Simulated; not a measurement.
# ScGe2, r2SCAN: a self-consistent calculation at fixed positions

Program: an electronic-structure code (development build), plane waves with its own PAW datasets. The cell is a known structure type with other elements put in, at an estimated volume, with no exact symmetry. It was generated, and needn't be a real material.

## Input

Lengths are in Å, energies in eV and positions fractional. Keys for the starting density, mixing and convergence are left out.

```yaml
crystal:
  lattice:
    - [1.83610583, 3.26139234, -0.01967074]
    - [-1.85614779, 3.27296407, -0.05135329]
    - [0.03350073, -0.04335906, 3.91403045]
  atoms:
    - { symbol: Sc, position: [0.97002, 0.003835, 0.000368] }
    - { symbol: Ge, position: [0.332251, 0.360565, 0.490623] }
    - { symbol: Ge, position: [0.612298, 0.715001, 0.500945] }
kpoints:
  mp_grid: { grid: [6, 6, 5], shift: [0.0, 0.5, 0.5] }
magnetization:
  spin_polarized: false
scf:
  occupations: { method: fermi_dirac }
  lower_state_search: "off"
hamiltonian:
  pseudopotentials: { kind: paw }
  xc: r2scan
basis:
  ecutwfc: 500
```

## Result

- Free energy: -10745.2109 eV per cell, -3581.7370 eV per atom (its zero depends on the PAW datasets)
- Energy extrapolated to zero smearing: -10745.1878 eV per cell
- Valence electrons: 39
- k-points at the start of the run: 90
- Spin: not polarised

Electrons near each atom are the smooth valence density's integral over a sphere (radii in Å: Sc 1.40, Ge 1.40). The spheres may overlap, only waves up to 11 Å⁻¹ are summed, and the values aren't ionic charges.

| Atom | Electrons |
|---|---|
| Sc 1 | 9.61 |
| Ge 2 | 14.02 |
| Ge 3 | 14.01 |

Long-wave Fourier components of the smooth valence density, as its integral over the cell times exp(-iG·r), in electrons:

| h k l | d, Å | Re | Im |
|---|---|---|---|
| 0 0 1 | 3.913 | -14.4 | -0.60 |
| 1 1 0 | 3.267 | -1.63 | 1.67 |
| 0 1 0 | 3.222 | -1.97 | 1.96 |
| 1 0 0 | 3.206 | -6.13 | -0.98 |
| 1 1 -1 | 2.535 | 11.9 | 0.31 |
| 0 1 -1 | 2.519 | 13.3 | -2.24 |
| 1 0 1 | 2.485 | 15.5 | 3.08 |
| 1 1 1 | 2.481 | 12.7 | 0.57 |
| 1 0 -1 | 2.475 | 16.4 | 2.67 |
| 0 1 1 | 2.457 | 12.1 | -1.60 |
| 0 0 2 | 1.956 | 18.2 | 0.74 |
| 1 2 0 | 1.881 | 16.9 | -3.57 |
| 2 1 0 | 1.871 | 16.7 | 2.75 |
| 1 -1 0 | 1.846 | 15.7 | 6.06 |

This state isn't known to be the ground state.
